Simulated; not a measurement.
# Li3Br3, r2SCAN: a self-consistent calculation at fixed positions

Program: an electronic-structure code (development build), plane waves with its own PAW datasets. The cell is a slab in vacuum. It was generated, and needn't be a real material.

## Input

Lengths are in Å, energies in eV and positions fractional. Keys for the starting density, mixing and convergence are left out.

```yaml
crystal:
  lattice:
    - [3.854686, 0.0, 0.0]
    - [2.061698, -3.436183, 0.0]
    - [0.0, 0.0, 25.30950138]
  atoms:
    - { symbol: Li, position: [0.153878, 0.118125, 0.33584226] }
    - { symbol: Li, position: [0.451085, 0.461462, 0.46058543] }
    - { symbol: Li, position: [0.779345, 0.781105, 0.60185011] }
    - { symbol: Br, position: [0.857958, 0.778239, 0.39088302] }
    - { symbol: Br, position: [0.209572, 0.110898, 0.53369043] }
    - { symbol: Br, position: [0.467055, 0.388692, 0.66415775] }
kpoints:
  mp_grid: { grid: [5, 5, 1], shift: [0.0, 0.0, 0.0] }
magnetization:
  spin_polarized: false
scf:
  occupations: { method: cold, width: 0.0261 }
  lower_state_search: "off"
hamiltonian:
  pseudopotentials: { kind: paw }
  xc: r2scan
efield:
  axis: 3
  dipole_correction: true
basis:
  ecutwfc: 500
```

## Result

- Free energy: -9001.6177 eV per cell, -1500.2696 eV per atom (its zero depends on the PAW datasets)
- Energy extrapolated to zero smearing: -9001.6174 eV per cell
- Valence electrons: 30
- k-points at the start of the run: 13
- Spin: not polarised

Electrons near each atom are the smooth valence density's integral over a sphere (radii in Å: Li 1.40, Br 1.40). The spheres may overlap, only waves up to 11 Å⁻¹ are summed, and the values aren't ionic charges.

| Atom | Electrons |
|---|---|
| Li 1 | 2.42 |
| Li 2 | 2.38 |
| Li 3 | 2.51 |
| Br 4 | 6.15 |
| Br 5 | 6.11 |
| Br 6 | 5.96 |

Long-wave Fourier components of the smooth valence density, as its integral over the cell times exp(-iG·r), in electrons:

| h k l | d, Å | Re | Im |
|---|---|---|---|
| 0 0 1 | 25.309 | -22.4 | 1.59 |
| 0 0 2 | 12.655 | 6.22 | -1.06 |
| 0 0 3 | 8.437 | 5.69 | -0.91 |
| 0 0 4 | 6.327 | -6.70 | 1.38 |
| 0 0 5 | 5.062 | 0.76 | 1.14 |
| 0 0 6 | 4.218 | 4.04 | -4.48 |
| 0 0 7 | 3.616 | -3.66 | 5.34 |
| 0 1 0 | 3.436 | 0.63 | -0.90 |
| 1 1 0 | 3.417 | -2.14 | 2.14 |
| 0 1 1 | 3.405 | 1.31 | -2.35 |
| 0 1 -1 | 3.405 | -3.37 | 2.93 |
| 1 1 1 | 3.387 | 0.40 | 0.83 |
| 1 1 -1 | 3.387 | 3.94 | -2.73 |
| 0 1 2 | 3.316 | -1.45 | 2.17 |

This state isn't known to be the ground state.
